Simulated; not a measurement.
# Bi4Fe4O12, PBE +U: a self-consistent calculation at fixed positions

Program: an electronic-structure code (development build), plane waves with its own PAW datasets. The cell matches entry 4333972 of the Crystallography Open Database, at 0.994 times its volume per atom.

## Input

Lengths are in Å, energies in eV and positions fractional. Keys for the starting density, mixing and convergence are left out.

```yaml
crystal:
  lattice:
    - [8.34721161, 4.8797172, 0.0]
    - [5.56492415, 6.46707838, 4.55049457]
    - [8.3472615, 1.58736117, 4.55049457]
  atoms:
    - { symbol: Bi, position: [0.34748, 0.19438, 0.00129] }
    - { symbol: Bi, position: [0.84748, 0.69438, 0.50129] }
    - { symbol: Bi, position: [0.0977, 0.9445, 0.7512] }
    - { symbol: Bi, position: [0.5977, 0.4445, 0.2512] }
    - { symbol: Fe, position: [0.18165, 0.02305, 0.94905], spin: 4.0 }
    - { symbol: Fe, position: [0.68165, 0.52305, 0.44905], spin: 4.0 }
    - { symbol: Fe, position: [0.42705, 0.27625, 0.19945], spin: -4.0 }
    - { symbol: Fe, position: [0.92705, 0.77625, 0.69945], spin: -4.0 }
    - { symbol: O, position: [0.21, 0.198, 0.6] }
    - { symbol: O, position: [0.71, 0.698, 0.1] }
    - { symbol: O, position: [0.084, 0.309, 0.339] }
    - { symbol: O, position: [0.584, 0.809, 0.839] }
    - { symbol: O, position: [0.1035, 0.7995, 0.3615] }
    - { symbol: O, position: [0.6035, 0.2995, 0.8615] }
    - { symbol: O, position: [0.0535, 0.3465, 0.9165] }
    - { symbol: O, position: [0.5535, 0.8465, 0.4165] }
    - { symbol: O, position: [0.228, 0.66, 0.104] }
    - { symbol: O, position: [0.728, 0.16, 0.604] }
    - { symbol: O, position: [0.239, 0.646, 0.673] }
    - { symbol: O, position: [0.739, 0.146, 0.173] }
kpoints:
  mp_grid: { grid: [4, 4, 4], shift: [0.5, 0.5, 0.5] }
magnetization:
  spin_polarized: true
scf:
  occupations: { method: methfessel_paxton, width: 0.0324 }
hamiltonian:
  pseudopotentials: { kind: paw }
  xc: pbe
  hubbard:
    projectors: all-electron-ortho-atomic
    sites: [{ species: Fe, l: d, u_eff: 6.66 }]
basis:
  ecutwfc: 420
```

## Result

- Free energy: -74301.0743 eV per cell, -3715.0537 eV per atom (its zero depends on the PAW datasets)
- Energy extrapolated to zero smearing: -74301.0743 eV per cell
- Valence electrons: 196
- k-points at the start of the run: 32
- Spin: collinear
- Total spin moment of the cell: about 0.0 μB

Electrons near each atom are the smooth valence density's integral over a sphere (radii in Å: Bi 1.40, Fe 1.40, O 0.95). The spheres may overlap, only waves up to 11 Å⁻¹ are summed, and the values aren't ionic charges. The spin moments are the program's own, from other spheres that don't overlap.

| Atom | Electrons | Spin moment, μB |
|---|---|---|
| Bi 1 | 12.73 | 0.00 |
| Bi 2 | 12.73 | 0.00 |
| Bi 3 | 12.69 | 0.00 |
| Bi 4 | 12.69 | 0.00 |
| Fe 5 | 15.55 | 3.90 |
| Fe 6 | 15.55 | 3.90 |
| Fe 7 | 15.96 | -3.86 |
| Fe 8 | 15.96 | -3.86 |
| O 9 | 5.71 | 0.04 |
| O 10 | 5.71 | 0.04 |
| O 11 | 5.72 | 0.04 |
| O 12 | 5.72 | 0.04 |
| O 13 | 5.71 | -0.03 |
| O 14 | 5.71 | -0.03 |
| O 15 | 5.70 | 0.04 |
| O 16 | 5.70 | 0.04 |
| O 17 | 5.72 | -0.04 |
| O 18 | 5.72 | -0.04 |
| O 19 | 5.71 | -0.04 |
| O 20 | 5.71 | -0.04 |

Long-wave Fourier components of the smooth valence density, as its integral over the cell times exp(-iG·r), in electrons:

| h k l | d, Å | Re | Im |
|---|---|---|---|
| 1 1 0 | 4.607 | -1.27 | 1.25 |
| 2 2 2 | 4.551 | 0.92 | 0.54 |
| 1 0 1 | 4.551 | -2.15 | 0.47 |
| 0 1 1 | 4.551 | -2.08 | 0.58 |
| 1 2 1 | 3.954 | 32.8 | -15.1 |
| 1 1 2 | 3.953 | 7.13 | -36.2 |
| 2 1 1 | 3.953 | 2.71 | -34.7 |
| 3 3 2 | 2.808 | -50.2 | 27.4 |
| 0 1 -1 | 2.808 | 34.7 | -42.7 |
| 1 0 -1 | 2.808 | -14.5 | -53.1 |
| 2 3 3 | 2.783 | -8.35 | -49.4 |
| 1 -1 0 | 2.782 | 30.3 | -42.6 |
| 3 2 3 | 2.782 | -48.5 | -18.9 |
| 2 3 1 | 2.398 | 0.93 | -1.66 |

This state isn't known to be the ground state.
